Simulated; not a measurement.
# Pd2Cu2As2S4, PBE: a self-consistent calculation at fixed positions

Program: an electronic-structure code (development build), plane waves with its own PAW datasets. The cell is a known structure type with other elements put in, then strained and with its atoms displaced. It was generated, and needn't be a real material.

## Input

Lengths are in Å, energies in eV and positions fractional. Keys for the starting density, mixing and convergence are left out.

```yaml
crystal:
  lattice:
    - [-5.868395, 0.015864, 0.145575]
    - [-0.093435, -0.032565, 3.712158]
    - [-0.068236, 8.004684, 1.787255]
  atoms:
    - { symbol: Pd, position: [0.735412, 0.814324, 0.363506] }
    - { symbol: Pd, position: [0.276405, 0.199717, 0.69541] }
    - { symbol: Cu, position: [0.749014, 0.540802, 0.893638] }
    - { symbol: Cu, position: [0.276661, 0.531756, 0.067513] }
    - { symbol: As, position: [0.166787, 0.812486, 0.506666] }
    - { symbol: As, position: [0.672854, 0.300974, 0.523779] }
    - { symbol: S, position: [0.332931, 0.598581, 0.837104] }
    - { symbol: S, position: [0.814969, 0.477857, 0.168534] }
    - { symbol: S, position: [0.350852, 0.905982, 0.234129] }
    - { symbol: S, position: [0.865863, 0.137982, 0.781856] }
kpoints:
  mp_grid: { grid: [3, 5, 3], shift: [0.5, 0.0, 0.0] }
magnetization:
  spin_polarized: false
scf:
  occupations: { method: fermi_dirac }
  lower_state_search: "off"
hamiltonian:
  pseudopotentials: { kind: paw }
  xc: pbe
basis:
  ecutwfc: 420
```

## Result

- Free energy: -40515.6837 eV per cell, -4051.5684 eV per atom (its zero depends on the PAW datasets)
- Energy extrapolated to zero smearing: -40515.6055 eV per cell
- Valence electrons: 128
- k-points at the start of the run: 23
- Spin: not polarised

Electrons near each atom are the smooth valence density's integral over a sphere (radii in Å: Pd 1.40, Cu 1.40, As 1.40, S 1.32). The spheres may overlap, only waves up to 11 Å⁻¹ are summed, and the values aren't ionic charges.

| Atom | Electrons |
|---|---|
| Pd 1 | 17.75 |
| Pd 2 | 17.81 |
| Cu 3 | 19.01 |
| Cu 4 | 19.12 |
| As 5 | 13.97 |
| As 6 | 14.41 |
| S 7 | 6.18 |
| S 8 | 5.37 |
| S 9 | 5.36 |
| S 10 | 5.62 |

Long-wave Fourier components of the smooth valence density, as its integral over the cell times exp(-iG·r), in electrons:

| h k l | d, Å | Re | Im |
|---|---|---|---|
| 0 0 1 | 8.020 | -6.58 | 9.35 |
| 1 0 0 | 5.863 | -6.78 | 0.61 |
| 1 0 1 | 4.747 | 5.26 | -5.33 |
| 1 0 -1 | 4.719 | -7.95 | -7.64 |
| 0 0 2 | 4.010 | 13.7 | 4.94 |
| 0 1 0 | 3.627 | -21.7 | 7.17 |
| 0 1 1 | 3.599 | -10.6 | -0.67 |
| 1 0 2 | 3.319 | -40.1 | 3.04 |
| 1 0 -2 | 3.301 | 41.1 | -0.53 |
| 1 1 0 | 3.152 | 3.11 | 0.01 |
| 1 1 1 | 3.138 | 7.57 | -3.88 |
| 0 1 -1 | 3.072 | -51.7 | 6.08 |
| 0 1 2 | 3.022 | -38.4 | 10.2 |
| 1 -1 0 | 3.021 | 6.40 | -12.5 |

This state isn't known to be the ground state.
